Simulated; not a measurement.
# SrSn2Zn2, LDA with spin-orbit coupling: a self-consistent calculation at fixed positions

Program: an electronic-structure code (development build), plane waves with its own PAW datasets. The cell is a known structure type with other elements put in, then strained and with its atoms displaced. It was generated, and needn't be a real material.

## Input

Lengths are in Å, energies in eV and positions fractional. Keys for the starting density, mixing and convergence are left out.

```yaml
crystal:
  lattice:
    - [0.001465, 4.572623, -0.003492]
    - [4.563301, 0.001465, 0.01016]
    - [2.269426, 2.291497, -5.799537]
  atoms:
    - { symbol: Sr, position: [0.015844, 0.938109, 0.981336] }
    - { symbol: Sn, position: [0.370506, 0.392269, 0.228318] }
    - { symbol: Sn, position: [0.615512, 0.60284, 0.767415] }
    - { symbol: Zn, position: [0.779035, 0.289006, 0.505714] }
    - { symbol: Zn, position: [0.328372, 0.749694, 0.475384] }
kpoints:
  mp_grid: { grid: [4, 4, 3], shift: [0.0, 0.0, 0.5] }
magnetization:
  noncollinear: true
  spin_orbit: true
scf:
  occupations: { method: fermi_dirac }
hamiltonian:
  pseudopotentials: { kind: paw_fr }
  xc: lda
basis:
  ecutwfc: 420
```

## Result

- Free energy: -21701.9089 eV per cell, -4340.3818 eV per atom (its zero depends on the PAW datasets)
- Energy extrapolated to zero smearing: -21701.8795 eV per cell
- Valence electrons: 62
- k-points at the start of the run: 26
- Spin: spinor wavefunctions, with every site's spin moment under 0.01 μB

Electrons near each atom are the smooth valence density's integral over a sphere (radii in Å: Sr 1.40, Sn 1.40, Zn 1.40). The spheres may overlap, only waves up to 11 Å⁻¹ are summed, and the values aren't ionic charges.

| Atom | Electrons |
|---|---|
| Sr 1 | 8.04 |
| Sn 2 | 12.46 |
| Sn 3 | 12.49 |
| Zn 4 | 11.26 |
| Zn 5 | 11.23 |

Long-wave Fourier components of the smooth valence density, as its integral over the cell times exp(-iG·r), in electrons:

| h k l | d, Å | Re | Im |
|---|---|---|---|
| 0 0 1 | 5.803 | -10.8 | -0.32 |
| 1 0 1 | 4.256 | -8.70 | -1.13 |
| 0 1 0 | 4.253 | -13.0 | 2.51 |
| 1 0 0 | 4.252 | -11.5 | -0.27 |
| 0 1 1 | 4.240 | -4.88 | 2.44 |
| 1 1 1 | 3.231 | 5.70 | 10.1 |
| 1 -1 0 | 3.229 | 5.10 | 1.78 |
| 0 1 -1 | 2.957 | 13.1 | 1.16 |
| 1 0 2 | 2.956 | 13.6 | 1.08 |
| 1 0 -1 | 2.951 | 18.0 | -2.28 |
| 0 1 2 | 2.944 | 8.41 | 3.08 |
| 0 0 2 | 2.901 | 4.90 | 2.54 |
| 1 -1 1 | 2.827 | 23.3 | -3.88 |
| 1 1 0 | 2.825 | 20.8 | -5.90 |

This state isn't known to be the ground state.
